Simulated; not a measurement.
# Zr2Ni4, r2SCAN: a self-consistent calculation at fixed positions

Program: an electronic-structure code (development build), plane waves with its own PAW datasets. The cell is a known structure type with other elements put in, at an estimated volume. It was generated, and needn't be a real material.

## Input

Lengths are in Å, energies in eV and positions fractional. Keys for the starting density, mixing and convergence are left out.

```yaml
crystal:
  lattice:
    - [0.0, 3.502668, 3.502668]
    - [3.502668, 0.0, 3.502668]
    - [3.502668, 3.502668, 0.0]
  atoms:
    - { symbol: Zr, position: [0.0, 0.0, 0.0] }
    - { symbol: Zr, position: [0.25, 0.25, 0.25] }
    - { symbol: Ni, position: [0.625, 0.625, 0.625] }
    - { symbol: Ni, position: [0.125, 0.625, 0.625] }
    - { symbol: Ni, position: [0.625, 0.625, 0.125] }
    - { symbol: Ni, position: [0.625, 0.125, 0.625] }
kpoints:
  mp_grid: { grid: [5, 5, 5], shift: [0.0, 0.0, 0.0] }
magnetization:
  spin_polarized: false
scf:
  occupations: { method: fermi_dirac }
  lower_state_search: "off"
hamiltonian:
  pseudopotentials: { kind: paw }
  xc: r2scan
basis:
  ecutwfc: 500
```

## Result

- Free energy: -31773.6029 eV per cell, -5295.6005 eV per atom (its zero depends on the PAW datasets)
- Energy extrapolated to zero smearing: -31773.5151 eV per cell
- Valence electrons: 96
- k-points at the start of the run: 10
- Spin: not polarised

Electrons near each atom are the smooth valence density's integral over a sphere (radii in Å: Zr 1.40, Ni 1.38). The spheres may overlap, only waves up to 11 Å⁻¹ are summed, and the values aren't ionic charges.

| Atom | Electrons |
|---|---|
| Zr 1 | 9.91 |
| Zr 2 | 9.91 |
| Ni 3 | 17.94 |
| Ni 4 | 17.94 |
| Ni 5 | 17.94 |
| Ni 6 | 17.94 |

Long-wave Fourier components of the smooth valence density, as its integral over the cell times exp(-iG·r), in electrons:

| h k l | d, Å | Re | Im |
|---|---|---|---|
| 0 1 0 | 4.045 | -13.8 | 13.8 |
| 1 0 0 | 4.045 | -13.8 | 13.8 |
| 1 1 1 | 4.045 | -13.8 | -13.8 |
| 0 0 1 | 4.045 | -13.8 | 13.8 |
| 1 1 2 | 2.477 | 9.02 | 0.00 |
| 1 -1 0 | 2.477 | 9.02 | 0.00 |
| 0 1 -1 | 2.477 | 9.02 | 0.00 |
| 1 0 -1 | 2.477 | 9.02 | 0.00 |
| 1 2 1 | 2.477 | 9.02 | 0.00 |
| 2 1 1 | 2.477 | 9.02 | 0.00 |
| 1 2 2 | 2.112 | 19.0 | -19.0 |
| 1 -1 1 | 2.112 | 19.0 | -19.0 |
| 1 -1 -1 | 2.112 | 19.0 | 19.0 |
| 2 1 2 | 2.112 | 19.0 | -19.0 |

This state isn't known to be the ground state.
